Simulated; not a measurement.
# Sr3As3Na3, a composed functional: a self-consistent calculation at fixed positions

Program: an electronic-structure code (development build), plane waves with its own PAW datasets. The cell is strained, with displaced atoms. It was generated, and needn't be a real material.

## Input

Lengths are in Å, energies in eV and positions fractional. Keys for the starting density, mixing and convergence are left out.

```yaml
crystal:
  lattice:
    - [3.807223, 6.54065, -0.011596]
    - [-3.781136, 6.525588, -0.0202]
    - [0.005039, -0.010751, 4.439659]
  atoms:
    - { symbol: Sr, position: [0.590777, 0.42476, 0.48715] }
    - { symbol: Sr, position: [0.405032, 0.006883, 0.487273] }
    - { symbol: Sr, position: [0.001305, 0.564624, 0.484164] }
    - { symbol: As, position: [0.017957, 0.998054, 0.514335] }
    - { symbol: As, position: [0.304061, 0.349224, 0.011784] }
    - { symbol: As, position: [0.681499, 0.668389, 0.993592] }
    - { symbol: Na, position: [0.254798, 0.748687, 0.016969] }
    - { symbol: Na, position: [0.776923, 0.996842, 0.975328] }
    - { symbol: Na, position: [0.010591, 0.221866, 0.9584] }
kpoints:
  mp_grid: { grid: [3, 3, 4], shift: [0.0, 0.5, 0.5] }
magnetization:
  spin_polarized: false
scf:
  occupations: { method: fermi_dirac }
  lower_state_search: "off"
hamiltonian:
  pseudopotentials: { kind: paw }
  xc: { exchange: r2scan, correlation: pbesol }
basis:
  ecutwfc: 500
```

## Result

- Free energy: -29777.1908 eV per cell, -3308.5768 eV per atom (its zero depends on the PAW datasets)
- Energy extrapolated to zero smearing: -29777.1908 eV per cell
- Valence electrons: 102
- k-points at the start of the run: 18
- Spin: not polarised

Electrons near each atom are the smooth valence density's integral over a sphere (radii in Å: Sr 1.40, As 1.40, Na 1.40). The spheres may overlap, only waves up to 11 Å⁻¹ are summed, and the values aren't ionic charges.

| Atom | Electrons |
|---|---|
| Sr 1 | 8.04 |
| Sr 2 | 8.07 |
| Sr 3 | 8.10 |
| As 4 | 14.24 |
| As 5 | 14.23 |
| As 6 | 14.23 |
| Na 7 | 8.42 |
| Na 8 | 8.38 |
| Na 9 | 8.50 |

Long-wave Fourier components of the smooth valence density, as the integral over the cell of the density times exp(-iG·r), in electrons:

| h k l | d, Å | Re | Im |
|---|---|---|---|
| 1 0 0 | 6.573 | 7.31 | -2.97 |
| 0 1 0 | 6.551 | 1.98 | 0.46 |
| 1 1 0 | 6.533 | 1.78 | -3.24 |
| 0 0 1 | 4.440 | 15.3 | 1.31 |
| 1 -1 0 | 3.794 | 23.4 | 4.42 |
| 2 1 0 | 3.784 | 19.9 | -2.49 |
| 1 2 0 | 3.771 | 22.6 | 0.50 |
| 0 1 -1 | 3.683 | -12.5 | -1.61 |
| 1 1 -1 | 3.680 | -13.3 | 1.18 |
| 1 0 -1 | 3.680 | -5.54 | -2.89 |
| 1 0 1 | 3.678 | -11.3 | 3.87 |
| 0 1 1 | 3.668 | -9.59 | 4.84 |
| 1 1 1 | 3.664 | -9.53 | 3.81 |
| 2 0 0 | 3.287 | -2.29 | -2.01 |

This state isn't known to be the ground state.
